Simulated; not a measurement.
# Sn2Y6, PBE with spin-orbit coupling: a self-consistent calculation at fixed positions

Program: an electronic-structure code (development build), plane waves with its own PAW datasets. The cell is a known structure type with other elements put in, then strained and with its atoms displaced. It was generated, and needn't be a real material.

## Input

Lengths are in Å, energies in eV and positions fractional. Keys for the starting density, mixing and convergence are left out.

```yaml
crystal:
  lattice:
    - [5.613469, -0.03292, -0.015384]
    - [-2.835244, 4.667334, -0.011065]
    - [-0.02719, -0.038281, 9.587577]
  atoms:
    - { symbol: Sn, position: [0.34607, 0.680184, 0.249821] }
    - { symbol: Sn, position: [0.657786, 0.341011, 0.738154] }
    - { symbol: "Y", position: [0.002964, 0.987671, 0.248737] }
    - { symbol: "Y", position: [0.006357, 0.001521, 0.753331] }
    - { symbol: "Y", position: [0.357921, 0.675854, 0.587787] }
    - { symbol: "Y", position: [0.692307, 0.33827, 0.079779] }
    - { symbol: "Y", position: [0.335948, 0.674563, 0.918328] }
    - { symbol: "Y", position: [0.645414, 0.318313, 0.411759] }
kpoints:
  mp_grid: { grid: [4, 4, 2], shift: [0.5, 0.5, 0.5] }
magnetization:
  noncollinear: true
  spin_orbit: true
scf:
  occupations: { method: cold, width: 0.1177 }
hamiltonian:
  pseudopotentials: { kind: paw_fr }
  xc: pbe
basis:
  ecutwfc: 420
```

## Result

- Free energy: -35150.9583 eV per cell, -4393.8698 eV per atom (its zero depends on the PAW datasets)
- Energy extrapolated to zero smearing: -35150.9641 eV per cell
- Valence electrons: 94
- k-points at the start of the run: 16
- Spin: spinor wavefunctions, with every site's spin moment under 0.01 μB

Electrons near each atom are the smooth valence density's integral over a sphere (radii in Å: Sn 1.40, Y 1.40). The spheres may overlap, only waves up to 11 Å⁻¹ are summed, and the values aren't ionic charges.

| Atom | Electrons |
|---|---|
| Sn 1 | 12.32 |
| Sn 2 | 12.32 |
| Y 3 | 8.83 |
| Y 4 | 8.83 |
| Y 5 | 8.88 |
| Y 6 | 8.87 |
| Y 7 | 8.88 |
| Y 8 | 8.88 |

Long-wave Fourier components of the smooth valence density, as its integral over the cell times exp(-iG·r), in electrons:

| h k l | d, Å | Re | Im |
|---|---|---|---|
| 0 0 1 | 9.587 | -0.21 | 0.04 |
| 1 -1 0 | 4.832 | -10.3 | -0.92 |
| 0 0 2 | 4.794 | -22.4 | -1.35 |
| 1 0 0 | 4.780 | -13.2 | 0.40 |
| 0 1 0 | 4.651 | -9.35 | 1.43 |
| 1 -1 -1 | 4.316 | -6.73 | -0.65 |
| 1 -1 1 | 4.314 | 4.17 | 2.39 |
| 1 0 -1 | 4.293 | 7.69 | 0.22 |
| 1 0 1 | 4.263 | -2.10 | -0.64 |
| 0 1 -1 | 4.198 | -6.12 | 2.06 |
| 0 1 1 | 4.171 | 5.60 | -0.11 |
| 1 -1 -2 | 3.404 | -9.46 | 0.50 |
| 1 -1 2 | 3.402 | -9.42 | 2.07 |
| 1 0 -2 | 3.400 | -9.52 | 0.53 |

This state isn't known to be the ground state.
